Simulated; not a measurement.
# RhF6Zn, PBE with spin-orbit coupling: a self-consistent calculation at fixed positions

Program: an electronic-structure code (development build), plane waves with its own PAW datasets. The cell is a known structure type with other elements put in, at an estimated volume. It was generated, and needn't be a real material.

## Input

Lengths are in Å, energies in eV and positions fractional. Keys for the starting density, mixing and convergence are left out.

```yaml
crystal:
  lattice:
    - [2.452756, 4.248291, 0.0]
    - [-2.452756, 4.248291, 0.0]
    - [0.0, -2.832194, 4.537765]
  atoms:
    - { symbol: Rh, position: [0.0, 0.0, 0.0], spin: 1, spin_axis: [-0.81653, -0.26731, -0.51169] }
    - { symbol: F, position: [0.234, 0.644, 0.745] }
    - { symbol: F, position: [0.867, 0.234, 0.745] }
    - { symbol: F, position: [0.644, 0.867, 0.745] }
    - { symbol: F, position: [0.766, 0.356, 0.255] }
    - { symbol: F, position: [0.133, 0.766, 0.255] }
    - { symbol: F, position: [0.356, 0.133, 0.255] }
    - { symbol: Zn, position: [0.5, 0.5, 0.5] }
kpoints:
  mp_grid: { grid: [5, 5, 4], shift: [0.0, 0.0, 0.5] }
magnetization:
  noncollinear: true
  spin_orbit: true
scf:
  occupations: { method: gaussian, width: 0.1512 }
hamiltonian:
  pseudopotentials: { kind: paw_fr }
  xc: pbe
basis:
  ecutwfc: 420
```

## Result

- Free energy: -14570.9180 eV per cell, -1821.3647 eV per atom (its zero depends on the PAW datasets)
- Energy extrapolated to zero smearing: -14570.8984 eV per cell
- Valence electrons: 71
- k-points at the start of the run: 50
- Spin: spinor wavefunctions
- Total spin moment of the cell: about (-0.6, 0.1, 0.0) μB

Electrons near each atom are the smooth valence density's integral over a sphere (radii in Å: Rh 1.40, F 0.96, Zn 1.40). The spheres may overlap, only waves up to 11 Å⁻¹ are summed, and the values aren't ionic charges. The spin moments are the program's own, under a smooth weight round each atom that overlaps its neighbours', so an atom can show some of a neighbour's spin and they needn't add up to the total.

| Atom | Electrons | Spin moment (x, y, z), μB |
|---|---|---|
| Rh 1 | 17.54 | -0.35, 0.05, 0.00 |
| F 2 | 6.77 | -0.07, 0.00, 0.03 |
| F 3 | 6.77 | -0.06, 0.02, -0.02 |
| F 4 | 6.77 | -0.04, 0.00, -0.01 |
| F 5 | 6.77 | -0.07, 0.00, 0.03 |
| F 6 | 6.77 | -0.06, 0.02, -0.02 |
| F 7 | 6.77 | -0.04, 0.00, -0.01 |
| Zn 8 | 12.25 | -0.01, 0.00, 0.00 |

Long-wave Fourier components of the smooth valence density, as its integral over the cell times exp(-iG·r), in electrons:

| h k l | d, Å | Re | Im |
|---|---|---|---|
| 0 0 1 | 4.538 | 2.25 | 0.00 |
| 0 1 0 | 4.055 | 4.99 | 0.00 |
| 1 0 0 | 4.055 | 4.99 | 0.00 |
| 1 1 -1 | 4.055 | 4.99 | 0.00 |
| 0 1 -1 | 3.604 | 27.0 | 0.00 |
| 1 0 -1 | 3.604 | 27.0 | 0.00 |
| 1 1 0 | 3.604 | 27.0 | 0.00 |
| 0 1 1 | 2.656 | 11.7 | 0.00 |
| 1 0 1 | 2.656 | 11.7 | 0.00 |
| 1 1 -2 | 2.656 | 11.8 | 0.00 |
| 1 -1 0 | 2.453 | 3.24 | 0.00 |
| 1 2 -1 | 2.453 | 3.24 | 0.00 |
| 2 1 -1 | 2.453 | 3.24 | 0.00 |
| 0 1 -2 | 2.292 | -0.79 | 0.00 |

This state isn't known to be the ground state.
